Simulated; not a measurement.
# Ge2Hf2O8, LDA: a self-consistent calculation at fixed positions

Program: an electronic-structure code (development build), plane waves with its own PAW datasets. The cell is strained, with displaced atoms. It was generated, and needn't be a real material.

## Input

Lengths are in Å, energies in eV and positions fractional. Keys for the starting density, mixing and convergence are left out.

```yaml
crystal:
  lattice:
    - [-0.002929, 4.738597, 0.0027]
    - [4.740972, -0.002929, -0.004701]
    - [2.374096, 2.36492, -5.117285]
  atoms:
    - { symbol: Ge, position: [0.99794, 0.00231, 0.001476] }
    - { symbol: Ge, position: [0.75085, 0.244944, 0.506802] }
    - { symbol: Hf, position: [0.492074, 0.497774, 0.00924] }
    - { symbol: Hf, position: [0.247367, 0.748365, 0.504957] }
    - { symbol: O, position: [0.256484, 0.350204, 0.838489] }
    - { symbol: O, position: [0.104547, 0.154455, 0.337221] }
    - { symbol: O, position: [0.906893, 0.811809, 0.831036] }
    - { symbol: O, position: [0.570609, 0.50323, 0.332189] }
    - { symbol: O, position: [0.498381, 0.907398, 0.663102] }
    - { symbol: O, position: [0.645143, 0.086574, 0.17115] }
    - { symbol: O, position: [0.846782, 0.430083, 0.671837] }
    - { symbol: O, position: [0.180129, 0.751763, 0.165686] }
kpoints:
  mp_grid: { grid: [4, 4, 4], shift: [0.5, 0.0, 0.5] }
magnetization:
  spin_polarized: false
scf:
  occupations: { method: fermi_dirac, width: 0.0573 }
  lower_state_search: "off"
hamiltonian:
  pseudopotentials: { kind: paw }
  xc: lda
basis:
  ecutwfc: 420
```

## Result

- Free energy: -43839.1299 eV per cell, -3653.2608 eV per atom (its zero depends on the PAW datasets)
- Energy extrapolated to zero smearing: -43839.1299 eV per cell
- Valence electrons: 128
- k-points at the start of the run: 32
- Spin: not polarised

Electrons near each atom are the smooth valence density's integral over a sphere (radii in Å: Ge 1.40, Hf 1.40, O 0.95). The spheres may overlap, only waves up to 11 Å⁻¹ are summed, and the values aren't ionic charges.

| Atom | Electrons |
|---|---|
| Ge 1 | 15.27 |
| Ge 2 | 15.35 |
| Hf 3 | 24.47 |
| Hf 4 | 24.50 |
| O 5 | 5.88 |
| O 6 | 5.87 |
| O 7 | 5.85 |
| O 8 | 5.86 |
| O 9 | 5.90 |
| O 10 | 5.87 |
| O 11 | 5.86 |
| O 12 | 5.89 |

Long-wave Fourier components of the smooth valence density, as the integral over the cell of the density times exp(-iG·r), in electrons:

| h k l | d, Å | Re | Im |
|---|---|---|---|
| 0 0 1 | 5.116 | -0.07 | -0.24 |
| 0 1 1 | 4.305 | -10.0 | -9.01 |
| 1 0 0 | 4.302 | -8.84 | -10.1 |
| 0 1 0 | 4.298 | -8.66 | 8.73 |
| 1 0 1 | 4.298 | -9.78 | 9.89 |
| 1 -1 0 | 3.354 | -0.11 | 0.50 |
| 1 1 1 | 3.349 | -0.25 | -0.35 |
| 1 -1 -1 | 2.808 | 51.4 | 2.69 |
| 1 1 2 | 2.803 | 50.8 | -2.26 |
| 1 -1 1 | 2.802 | 50.0 | -1.76 |
| 1 1 0 | 2.802 | 49.9 | 1.83 |
| 0 1 2 | 2.771 | -1.84 | 3.33 |
| 1 0 -1 | 2.770 | -2.70 | 0.48 |
| 1 0 2 | 2.767 | -2.55 | -2.39 |

This state isn't known to be the ground state.
